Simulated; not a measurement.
# HfGe6Fe6, PBE: a self-consistent calculation at fixed positions

Program: an electronic-structure code (development build), plane waves with its own PAW datasets. The cell matches entry 1008889 of the Crystallography Open Database, at 1.034 times its volume per atom.

## Input

Lengths are in Å, energies in eV and positions fractional. Keys for the starting density, mixing and convergence are left out.

```yaml
crystal:
  lattice:
    - [5.081322, 0.0, 0.0]
    - [-2.540661, 4.400556, 0.0]
    - [0.0, 0.0, 8.104733]
  atoms:
    - { symbol: Hf, position: [0.0, 0.0, 0.0] }
    - { symbol: Ge, position: [0.3333, 0.6667, 0.5] }
    - { symbol: Ge, position: [0.6666, 0.3333, 0.5] }
    - { symbol: Ge, position: [0.3333, 0.6667, 0.0] }
    - { symbol: Ge, position: [0.6666, 0.3333, 0.0] }
    - { symbol: Ge, position: [0.0, 0.0, 0.341] }
    - { symbol: Ge, position: [0.0, 0.0, 0.659] }
    - { symbol: Fe, position: [0.5, 0.0, 0.248] }
    - { symbol: Fe, position: [0.5, 0.5, 0.248] }
    - { symbol: Fe, position: [0.0, 0.5, 0.248] }
    - { symbol: Fe, position: [0.0, 0.5, 0.752] }
    - { symbol: Fe, position: [0.5, 0.5, 0.752] }
    - { symbol: Fe, position: [0.5, 0.0, 0.752] }
kpoints:
  mp_grid: { grid: [4, 4, 3], shift: [0.0, 0.0, 0.0] }
magnetization:
  spin_polarized: false
scf:
  occupations: { method: fermi_dirac }
  lower_state_search: "off"
hamiltonian:
  pseudopotentials: { kind: paw }
  xc: pbe
basis:
  ecutwfc: 420
```

## Result

- Free energy: -68376.1159 eV per cell, -5259.7012 eV per atom (its zero depends on the PAW datasets)
- Energy extrapolated to zero smearing: -68375.7412 eV per cell
- Valence electrons: 206
- k-points at the start of the run: 14
- Spin: not polarised

Electrons near each atom are the smooth valence density's integral over a sphere (radii in Å: Hf 1.40, Ge 1.40, Fe 1.40). The spheres may overlap, only waves up to 11 Å⁻¹ are summed, and the values aren't ionic charges.

| Atom | Electrons |
|---|---|
| Hf 1 | 23.88 |
| Ge 2 | 13.20 |
| Ge 3 | 13.20 |
| Ge 4 | 13.35 |
| Ge 5 | 13.35 |
| Ge 6 | 13.09 |
| Ge 7 | 13.09 |
| Fe 8 | 16.07 |
| Fe 9 | 16.07 |
| Fe 10 | 16.07 |
| Fe 11 | 16.07 |
| Fe 12 | 16.07 |
| Fe 13 | 16.07 |

Long-wave Fourier components of the smooth valence density, as its integral over the cell times exp(-iG·r), in electrons:

| h k l | d, Å | Re | Im |
|---|---|---|---|
| 0 0 1 | 8.105 | 11.2 | 0.00 |
| 0 1 0 | 4.401 | -6.04 | 0.00 |
| 1 0 0 | 4.401 | -6.05 | -0.01 |
| 1 -1 0 | 4.401 | -6.05 | -0.01 |
| 0 0 2 | 4.052 | -23.4 | 0.00 |
| 0 1 1 | 3.867 | 7.77 | 0.00 |
| 0 1 -1 | 3.867 | 7.77 | 0.00 |
| 1 0 1 | 3.867 | 7.77 | 0.00 |
| 1 0 -1 | 3.867 | 7.77 | 0.00 |
| 1 -1 1 | 3.867 | 7.77 | 0.00 |
| 1 -1 -1 | 3.867 | 7.77 | 0.00 |
| 0 1 2 | 2.981 | 12.9 | 0.00 |
| 0 1 -2 | 2.981 | 12.9 | 0.00 |
| 1 0 2 | 2.981 | 12.9 | -0.01 |

This state isn't known to be the ground state.
